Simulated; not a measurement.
# Mn4Ge4In4, a composed functional: a self-consistent calculation at fixed positions

Program: an electronic-structure code (development build), plane waves with its own PAW datasets. The cell is a known structure type with other elements put in, at an estimated volume. It was generated, and needn't be a real material.

## Input

Lengths are in Å, energies in eV and positions fractional. Keys for the starting density, mixing and convergence are left out.

```yaml
crystal:
  lattice:
    - [6.946596, 0.0, 0.0]
    - [0.0, 4.060061, 0.0]
    - [0.0, 0.0, 8.053433]
  atoms:
    - { symbol: Mn, position: [0.1377, 0.25, 0.0574] }
    - { symbol: Mn, position: [0.3623, 0.75, 0.5574] }
    - { symbol: Mn, position: [0.6377, 0.25, 0.4426] }
    - { symbol: Mn, position: [0.8623, 0.75, 0.9426] }
    - { symbol: Ge, position: [0.269, 0.25, 0.3756] }
    - { symbol: Ge, position: [0.231, 0.75, 0.8756] }
    - { symbol: Ge, position: [0.769, 0.25, 0.1244] }
    - { symbol: Ge, position: [0.731, 0.75, 0.6244] }
    - { symbol: In, position: [0.0276, 0.25, 0.678] }
    - { symbol: In, position: [0.4724, 0.75, 0.178] }
    - { symbol: In, position: [0.5276, 0.25, 0.822] }
    - { symbol: In, position: [0.9724, 0.75, 0.322] }
kpoints:
  mp_grid: { grid: [3, 5, 3], shift: [0.5, 0.0, 0.0] }
magnetization:
  spin_polarized: false
scf:
  occupations: { method: fermi_dirac }
  lower_state_search: "off"
hamiltonian:
  pseudopotentials: { kind: paw }
  xc:
    exchange: { pbe: { weight: 1.0, kappa: 0.981, mu: 0.1845 } }
    correlation: { pbe: { weight: 1.0, beta: 0.0665 } }
basis:
  ecutwfc: 420
```

## Result

- Free energy: -54949.5753 eV per cell, -4579.1313 eV per atom (its zero depends on the PAW datasets)
- Energy extrapolated to zero smearing: -54949.2608 eV per cell
- Valence electrons: 168
- k-points at the start of the run: 12
- Spin: not polarised

Electrons near each atom are the smooth valence density's integral over a sphere (radii in Å: Mn 1.40, Ge 1.40, In 1.40). The spheres may overlap, only waves up to 11 Å⁻¹ are summed, and the values aren't ionic charges.

| Atom | Electrons |
|---|---|
| Mn 1 | 14.30 |
| Mn 2 | 14.30 |
| Mn 3 | 14.30 |
| Mn 4 | 14.30 |
| Ge 5 | 12.95 |
| Ge 6 | 12.95 |
| Ge 7 | 12.95 |
| Ge 8 | 12.95 |
| In 9 | 11.36 |
| In 10 | 11.36 |
| In 11 | 11.36 |
| In 12 | 11.36 |

Long-wave Fourier components of the smooth valence density, as its integral over the cell times exp(-iG·r), in electrons:

| h k l | d, Å | Re | Im |
|---|---|---|---|
| 1 0 1 | 5.260 | 17.8 | 0.00 |
| 1 0 -1 | 5.260 | 17.8 | 0.00 |
| 0 0 2 | 4.027 | 13.7 | 0.00 |
| 0 1 1 | 3.625 | -14.9 | 0.00 |
| 0 1 -1 | 3.625 | 14.9 | 0.00 |
| 1 0 2 | 3.484 | 14.2 | 0.00 |
| 1 0 -2 | 3.484 | -14.2 | 0.00 |
| 2 0 0 | 3.473 | -15.9 | 0.00 |
| 1 1 1 | 3.214 | -0.20 | 0.00 |
| 1 1 -1 | 3.214 | -0.20 | 0.00 |
| 1 -1 1 | 3.214 | 0.20 | 0.00 |
| 1 -1 -1 | 3.214 | 0.20 | 0.00 |
| 2 0 1 | 3.189 | 1.33 | 0.00 |
| 2 0 -1 | 3.189 | -1.33 | 0.00 |

This state isn't known to be the ground state.
